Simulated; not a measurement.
# Co4V2Ga2, PBE: a self-consistent calculation at fixed positions

Program: an electronic-structure code (development build), plane waves with its own PAW datasets. The cell is strained, with displaced atoms. It was generated, and needn't be a real material.

## Input

Lengths are in Å, energies in eV and positions fractional. Keys for the starting density, mixing and convergence are left out.

```yaml
crystal:
  lattice:
    - [-2.930326, 5.761037, 2.900077]
    - [2.96156, -0.014609, 2.96053]
    - [2.961021, 2.902901, -0.01407]
  atoms:
    - { symbol: Co, position: [0.116966, 0.399027, 0.220568] }
    - { symbol: Co, position: [0.648624, 0.90444, 0.214984] }
    - { symbol: Co, position: [0.371462, 0.110401, 0.736634] }
    - { symbol: Co, position: [0.855532, 0.615542, 0.76156] }
    - { symbol: V, position: [0.244274, 0.722299, 0.522497] }
    - { symbol: V, position: [0.762586, 0.259226, 0.541891] }
    - { symbol: Ga, position: [0.021916, 0.020442, 0.933906] }
    - { symbol: Ga, position: [0.497751, 0.526874, 0.992086] }
kpoints:
  mp_grid: { grid: [3, 5, 5], shift: [0.0, 0.0, 0.5] }
magnetization:
  spin_polarized: false
scf:
  occupations: { method: fermi_dirac }
  lower_state_search: "off"
hamiltonian:
  pseudopotentials: { kind: paw }
  xc: pbe
basis:
  ecutwfc: 420
```

## Result

- Free energy: -33896.8001 eV per cell, -4237.1000 eV per atom (its zero depends on the PAW datasets)
- Energy extrapolated to zero smearing: -33896.6103 eV per cell
- Valence electrons: 120
- k-points at the start of the run: 38
- Spin: not polarised

Electrons near each atom are the smooth valence density's integral over a sphere (radii in Å: Co 1.39, V 1.40, Ga 1.40). The spheres may overlap, only waves up to 11 Å⁻¹ are summed, and the values aren't ionic charges.

| Atom | Electrons |
|---|---|
| Co 1 | 17.04 |
| Co 2 | 16.91 |
| Co 3 | 16.91 |
| Co 4 | 16.97 |
| V 5 | 12.32 |
| V 6 | 12.51 |
| Ga 7 | 12.57 |
| Ga 8 | 12.46 |

Long-wave Fourier components of the smooth valence density, as the integral over the cell of the density times exp(-iG·r), in electrons:

| h k l | d, Å | Re | Im |
|---|---|---|---|
| 1 0 0 | 6.716 | 2.37 | 1.34 |
| 0 1 0 | 3.573 | -1.55 | 0.21 |
| 0 1 1 | 3.561 | 0.98 | 5.22 |
| 1 0 1 | 3.522 | -0.20 | 1.83 |
| 1 -1 0 | 3.405 | -2.07 | 2.92 |
| 0 0 1 | 3.404 | 6.13 | 8.56 |
| 1 1 1 | 3.382 | 6.39 | 3.56 |
| 2 0 0 | 3.358 | -5.34 | -1.33 |
| 1 -1 -1 | 2.953 | -16.3 | 1.81 |
| 1 1 0 | 2.952 | -15.3 | -1.51 |
| 2 0 1 | 2.895 | -15.6 | -8.30 |
| 1 0 -1 | 2.709 | -0.65 | 0.53 |
| 2 -1 0 | 2.687 | -1.37 | 1.99 |
| 2 1 1 | 2.669 | -7.28 | 5.31 |

This state isn't known to be the ground state. Spin polarisation was switched off, and a magnetic state may lie much lower.
